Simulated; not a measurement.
# NaOCNCr, PBE: a self-consistent calculation at fixed positions

Program: an electronic-structure code (development build), plane waves with its own PAW datasets. The cell is a crystal's, with a point defect. It was generated, and needn't be a real material.

## Input

Lengths are in Å, energies in eV and positions fractional. Keys for the starting density, mixing and convergence are left out.

```yaml
crystal:
  lattice:
    - [1.264725, -3.64369, -0.045211]
    - [-0.012057, 1.997599, -3.299799]
    - [4.663503, 3.668923, 0.082581]
  atoms:
    - { symbol: Na, position: [0.482039, 0.490556, 0.490768] }
    - { symbol: O, position: [0.924917, 0.090939, 0.750026] }
    - { symbol: C, position: [0.99534, 0.993897, 0.982866] }
    - { symbol: "N", position: [0.088357, 0.96151, 0.216114] }
    - { symbol: Cr, position: [0.709825, 0.366641, 0.058176], spin: 3.0 }
kpoints:
  mp_grid: { grid: [5, 5, 3], shift: [0.5, 0.5, 0.5] }
magnetization:
  spin_polarized: true
scf:
  occupations: { method: fermi_dirac, width: 0.0607 }
hamiltonian:
  pseudopotentials: { kind: paw }
  xc: pbe
basis:
  ecutwfc: 420
```

## Result

- Free energy: -6063.3453 eV per cell, -1212.6691 eV per atom (its zero depends on the PAW datasets)
- Energy extrapolated to zero smearing: -6063.3308 eV per cell
- Valence electrons: 38
- k-points at the start of the run: 38
- Spin: collinear
- Total spin moment of the cell: about 4.7 μB

Electrons near each atom are the smooth valence density's integral over a sphere (radii in Å: Na 1.40, O 0.95, C 1.06, N 1.02, Cr 1.40). The spheres may overlap, only waves up to 11 Å⁻¹ are summed, and the values aren't ionic charges. The spin moments are the program's own, from other spheres that don't overlap.

| Atom | Electrons | Spin moment, μB |
|---|---|---|
| Na 1 | 8.25 | 0.01 |
| O 2 | 5.83 | 0.09 |
| C 3 | 5.12 | -0.02 |
| N 4 | 5.13 | 0.06 |
| Cr 5 | 13.20 | 3.23 |

Long-wave Fourier components of the smooth valence density, as its integral over the cell times exp(-iG·r), in electrons:

| h k l | d, Å | Re | Im |
|---|---|---|---|
| 0 0 1 | 5.518 | 7.64 | -3.37 |
| 0 1 0 | 3.328 | -3.78 | -9.35 |
| 1 0 0 | 3.304 | 0.32 | 9.16 |
| 1 -1 -1 | 3.250 | 0.38 | -10.3 |
| 1 0 -1 | 3.149 | 7.90 | 6.67 |
| 0 1 1 | 3.108 | 4.19 | -2.52 |
| 1 -1 0 | 3.086 | 8.30 | -6.35 |
| 0 0 2 | 2.759 | 7.90 | -6.14 |
| 0 1 -1 | 2.647 | 2.74 | -8.48 |
| 1 0 1 | 2.599 | 6.09 | 10.6 |
| 1 -1 -2 | 2.582 | 6.18 | -9.89 |
| 1 0 -2 | 2.385 | -15.9 | 4.81 |
| 1 -1 1 | 2.350 | -15.4 | -5.57 |
| 0 1 2 | 2.341 | -17.3 | -1.10 |

This state isn't known to be the ground state.
